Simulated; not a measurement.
# CH4, r2SCANh: a self-consistent calculation at fixed positions

Program: an electronic-structure code (development build), plane waves with its own PAW datasets. The system is an isolated atom, molecule or cluster in a periodic box.

## Input

Lengths are in Å, energies in eV and positions fractional. Keys for the starting density, mixing and convergence are left out.

```yaml
crystal:
  lattice:
    - [12.397104, 0.0, 0.0]
    - [0.0, 12.205992, 0.0]
    - [0.0, 0.0, 12.197628]
  atoms:
    - { symbol: C, position: [0.512787095, 0.524863411, 0.519479804] }
    - { symbol: H, position: [0.428376087, 0.564916737, 0.536757899] }
    - { symbol: H, position: [0.523230389, 0.534027728, 0.4353816] }
    - { symbol: H, position: [0.513022169, 0.435083263, 0.545790797] }
    - { symbol: H, position: [0.571623913, 0.559752737, 0.5646184] }
kpoints:
  mp_grid: { grid: [1, 1, 1], shift: [0, 0, 0] }
magnetization:
  spin_polarized: false
scf:
  occupations: { method: gaussian, width: 0.0147 }
hamiltonian:
  pseudopotentials: { kind: paw }
  xc: r2scanh
basis:
  ecutwfc: 500
```

## Result

- Free energy: -316.3041 eV per cell, -63.2608 eV per atom (its zero depends on the PAW datasets)
- Valence electrons: 8
- k-points at the start of the run: 1
- Spin: not polarised

Electrons near each atom are the smooth valence density's integral over a sphere (radii in Å: C 1.06, H 0.66). The spheres may overlap, only waves up to 11 Å⁻¹ are summed, and the values aren't ionic charges.

| Atom | Electrons |
|---|---|
| C 1 | 4.61 |
| H 2 | 0.78 |
| H 3 | 0.94 |
| H 4 | 0.81 |
| H 5 | 0.99 |

Long-wave Fourier components of the smooth valence density, as its integral over the cell times exp(-iG·r), in electrons:

| h k l | d, Å | Re | Im |
|---|---|---|---|
| 1 0 0 | 12.397 | -7.56 | 0.52 |
| 0 1 0 | 12.206 | -7.48 | 1.16 |
| 0 0 1 | 12.198 | -7.53 | 0.97 |
| 1 1 0 | 8.698 | 7.04 | -1.56 |
| 1 -1 0 | 8.698 | 7.12 | 0.56 |
| 1 0 1 | 8.695 | 7.05 | -1.37 |
| 1 0 -1 | 8.695 | 7.18 | 0.42 |
| 0 1 1 | 8.628 | 6.92 | -1.97 |
| 0 1 -1 | 8.628 | 7.15 | -0.20 |
| 1 1 1 | 7.082 | -6.48 | 2.26 |
| 1 1 -1 | 7.082 | -6.79 | 0.64 |
| 1 -1 1 | 7.082 | -6.73 | 0.28 |
| 1 -1 -1 | 7.082 | -6.66 | -1.36 |
| 2 0 0 | 6.199 | 6.39 | -0.96 |

This state isn't known to be the ground state.
